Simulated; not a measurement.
# Pd3Tl3Y3, ωPBEh: a self-consistent calculation at fixed positions

Program: an electronic-structure code (development build), plane waves with its own PAW datasets. The cell is strained, with displaced atoms. It was generated, and needn't be a real material.

## Input

Lengths are in Å, energies in eV and positions fractional. Keys for the starting density, mixing and convergence are left out.

```yaml
crystal:
  lattice:
    - [3.814789, 6.589784, 0.025894]
    - [-3.819859, 6.592711, 0.001659]
    - [0.011733, 0.007701, 3.701277]
  atoms:
    - { symbol: Pd, position: [0.001153, 0.995136, 0.499491] }
    - { symbol: Tl, position: [0.241266, 0.756977, 0.004797] }
    - { symbol: Tl, position: [0.766573, 0.991153, 0.017975] }
    - { symbol: Tl, position: [0.989677, 0.260914, 0.006985] }
    - { symbol: Pd, position: [0.335872, 0.315143, 0.993228] }
    - { symbol: Pd, position: [0.663321, 0.672549, 0.005975] }
    - { symbol: "Y", position: [0.586823, 0.406998, 0.498512] }
    - { symbol: "Y", position: [0.414631, 0.999199, 0.501269] }
    - { symbol: "Y", position: [0.987819, 0.591651, 0.506805] }
kpoints:
  mp_grid: { grid: [2, 2, 3], shift: [0, 0, 0] }
magnetization:
  spin_polarized: false
scf:
  occupations: { method: fermi_dirac, width: 0.0186 }
hamiltonian:
  pseudopotentials: { kind: paw }
  xc: wpbeh
basis:
  ecutwfc: 420
```

## Result

The hybrid ran on the mesh above. Its free energy and density were then corrected to a 3×3×5 mesh, by adding the change that a PBE run showed between the two meshes.

- Free energy: -66781.7401 eV per cell, -7420.1933 eV per atom (its zero depends on the PAW datasets)
- Valence electrons: 126
- k-points at the start of the run: 8
- Spin: not polarised

Electrons near each atom are the smooth valence density's integral over a sphere (radii in Å: Pd 1.40, Tl 1.40, Y 1.40). The spheres may overlap, only waves up to 11 Å⁻¹ are summed, and the values aren't ionic charges.

| Atom | Electrons |
|---|---|
| Pd 1 | 17.73 |
| Tl 2 | 11.54 |
| Tl 3 | 11.58 |
| Tl 4 | 11.53 |
| Pd 5 | 17.44 |
| Pd 6 | 17.47 |
| Y 7 | 8.82 |
| Y 8 | 8.87 |
| Y 9 | 8.86 |

Long-wave Fourier components of the smooth valence density, as its integral over the cell times exp(-iG·r), in electrons:

| h k l | d, Å | Re | Im |
|---|---|---|---|
| 0 1 0 | 6.609 | 7.02 | 0.58 |
| 1 0 0 | 6.604 | 5.94 | 1.30 |
| 1 1 0 | 6.591 | 3.45 | -0.22 |
| 1 -1 0 | 3.817 | 24.3 | 1.40 |
| 1 2 0 | 3.810 | 24.4 | 7.70 |
| 2 1 0 | 3.807 | 24.8 | -2.79 |
| 0 0 1 | 3.701 | 19.4 | -1.28 |
| 0 2 0 | 3.304 | -0.35 | 2.21 |
| 2 0 0 | 3.302 | 4.43 | 2.34 |
| 2 2 0 | 3.296 | 6.56 | 1.43 |
| 1 0 1 | 3.239 | -11.1 | -0.27 |
| 0 1 -1 | 3.234 | -12.8 | 0.61 |
| 1 1 1 | 3.233 | -14.5 | -1.50 |
| 0 1 1 | 3.225 | -11.5 | -1.34 |

This state isn't known to be the ground state.
